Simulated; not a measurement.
# Au2MgH6, PBE: a self-consistent calculation at fixed positions

Program: an electronic-structure code (development build), plane waves with its own PAW datasets. The cell is a known structure type with other elements put in, then strained and with its atoms displaced. It was generated, and needn't be a real material.

## Input

Lengths are in Å, energies in eV and positions fractional. Keys for the starting density, mixing and convergence are left out.

```yaml
crystal:
  lattice:
    - [4.85306, 0.013714, 0.011328]
    - [-2.414653, 4.319453, -0.182524]
    - [0.008436, -0.152079, 3.674941]
  atoms:
    - { symbol: Au, position: [0.333007, 0.711943, 0.329571] }
    - { symbol: Au, position: [0.614472, 0.304982, 0.727462] }
    - { symbol: Mg, position: [0.071812, 0.065158, 0.007445] }
    - { symbol: H, position: [0.820971, 0.123748, 0.198377] }
    - { symbol: H, position: [0.828243, 0.653696, 0.270246] }
    - { symbol: H, position: [0.298877, 0.121662, 0.224301] }
    - { symbol: H, position: [0.150922, 0.841375, 0.80832] }
    - { symbol: H, position: [0.651345, 0.818658, 0.766488] }
    - { symbol: H, position: [0.117367, 0.315517, 0.75471] }
kpoints:
  mp_grid: { grid: [4, 4, 5], shift: [0.0, 0.0, 0.0] }
magnetization:
  spin_polarized: false
scf:
  occupations: { method: gaussian, width: 0.0588 }
  lower_state_search: "off"
hamiltonian:
  pseudopotentials: { kind: paw }
  xc: pbe
basis:
  ecutwfc: 420
```

## Result

- Free energy: -28305.7781 eV per cell, -3145.0865 eV per atom (its zero depends on the PAW datasets)
- Energy extrapolated to zero smearing: -28305.7749 eV per cell
- Valence electrons: 54
- k-points at the start of the run: 42
- Spin: not polarised

Electrons near each atom are the smooth valence density's integral over a sphere (radii in Å: Au 1.40, Mg 1.40, H 0.66). The spheres may overlap, only waves up to 11 Å⁻¹ are summed, and the values aren't ionic charges.

| Atom | Electrons |
|---|---|
| Au 1 | 17.66 |
| Au 2 | 17.67 |
| Mg 3 | 10.47 |
| H 4 | 0.64 |
| H 5 | 0.52 |
| H 6 | 0.76 |
| H 7 | 0.66 |
| H 8 | 0.54 |
| H 9 | 0.64 |

Long-wave Fourier components of the smooth valence density, as its integral over the cell times exp(-iG·r), in electrons:

| h k l | d, Å | Re | Im |
|---|---|---|---|
| 0 1 0 | 4.315 | 0.21 | -2.72 |
| 1 0 0 | 4.241 | -9.93 | -6.57 |
| 1 -1 0 | 4.220 | -7.01 | -3.86 |
| 0 0 1 | 3.666 | -0.02 | 1.17 |
| 0 1 -1 | 2.914 | -10.6 | -4.61 |
| 1 -1 1 | 2.830 | 27.0 | 0.16 |
| 1 0 -1 | 2.824 | 25.0 | 3.98 |
| 1 0 1 | 2.725 | -4.37 | -3.06 |
| 1 -1 -1 | 2.708 | -4.21 | -4.93 |
| 0 1 1 | 2.687 | 26.1 | -8.21 |
| 1 1 0 | 2.481 | 20.9 | -3.41 |
| 1 -2 0 | 2.468 | 22.5 | 7.19 |
| 2 -1 0 | 2.426 | 21.7 | 4.03 |
| 0 2 0 | 2.158 | -10.1 | -3.26 |

This state isn't known to be the ground state.
